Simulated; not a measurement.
# B, r2SCAN: a self-consistent calculation at fixed positions

Program: an electronic-structure code (development build), plane waves with its own PAW datasets. The system is an isolated atom, molecule or cluster in a periodic box.

## Input

Lengths are in Å, energies in eV and positions fractional. Keys for the starting density, mixing and convergence are left out.

```yaml
crystal:
  lattice:
    - [9.040847, 0.0, 0.0]
    - [0.0, 9.739495, 0.0]
    - [0.0, 0.0, 9.007365]
  atoms:
    - { symbol: B, position: [0.5, 0.5, 0.5], spin: 0.99 }
kpoints:
  mp_grid: { grid: [1, 1, 1], shift: [0.0, 0.0, 0.0] }
magnetization:
  spin_polarized: true
scf:
  occupations: { method: gaussian, width: 0.0683 }
hamiltonian:
  pseudopotentials: { kind: paw }
  xc: r2scan
basis:
  ecutwfc: 500
```

## Result

- Free energy: -150.3629 eV per cell, -150.3629 eV per atom (its zero depends on the PAW datasets)
- Energy extrapolated to zero smearing: -150.3629 eV per cell
- Valence electrons: 3
- k-points at the start of the run: 1 (the crystal's symmetry wasn't imposed)
- Spin: collinear
- Total spin moment of the cell: about 1.0 μB

Electrons near each atom are the smooth valence density's integral over a sphere (radii in Å: B 1.15). The spheres may overlap, only waves up to 11 Å⁻¹ are summed, and the values aren't ionic charges. The spin moments are the program's own, from other spheres that don't overlap.

| Atom | Electrons | Spin moment, μB |
|---|---|---|
| B 1 | 1.89 | 1.00 |

Long-wave Fourier components of the smooth valence density, as its integral over the cell times exp(-iG·r), in electrons:

| h k l | d, Å | Re | Im |
|---|---|---|---|
| 0 1 0 | 9.739 | -2.70 | 0.00 |
| 1 0 0 | 9.041 | -2.69 | 0.00 |
| 0 0 1 | 9.007 | -2.69 | 0.00 |
| 1 1 0 | 6.626 | 2.51 | 0.00 |
| 1 -1 0 | 6.626 | 2.34 | 0.00 |
| 0 1 1 | 6.613 | 2.34 | 0.00 |
| 0 1 -1 | 6.613 | 2.51 | 0.00 |
| 1 0 1 | 6.381 | 2.48 | 0.00 |
| 1 0 -1 | 6.381 | 2.35 | 0.00 |
| 1 1 1 | 5.338 | -2.24 | 0.00 |
| 1 1 -1 | 5.338 | -2.27 | 0.00 |
| 1 -1 1 | 5.338 | -2.24 | 0.00 |
| 1 -1 -1 | 5.338 | -1.98 | 0.00 |
| 0 2 0 | 4.870 | 1.99 | 0.00 |

This state isn't known to be the ground state.
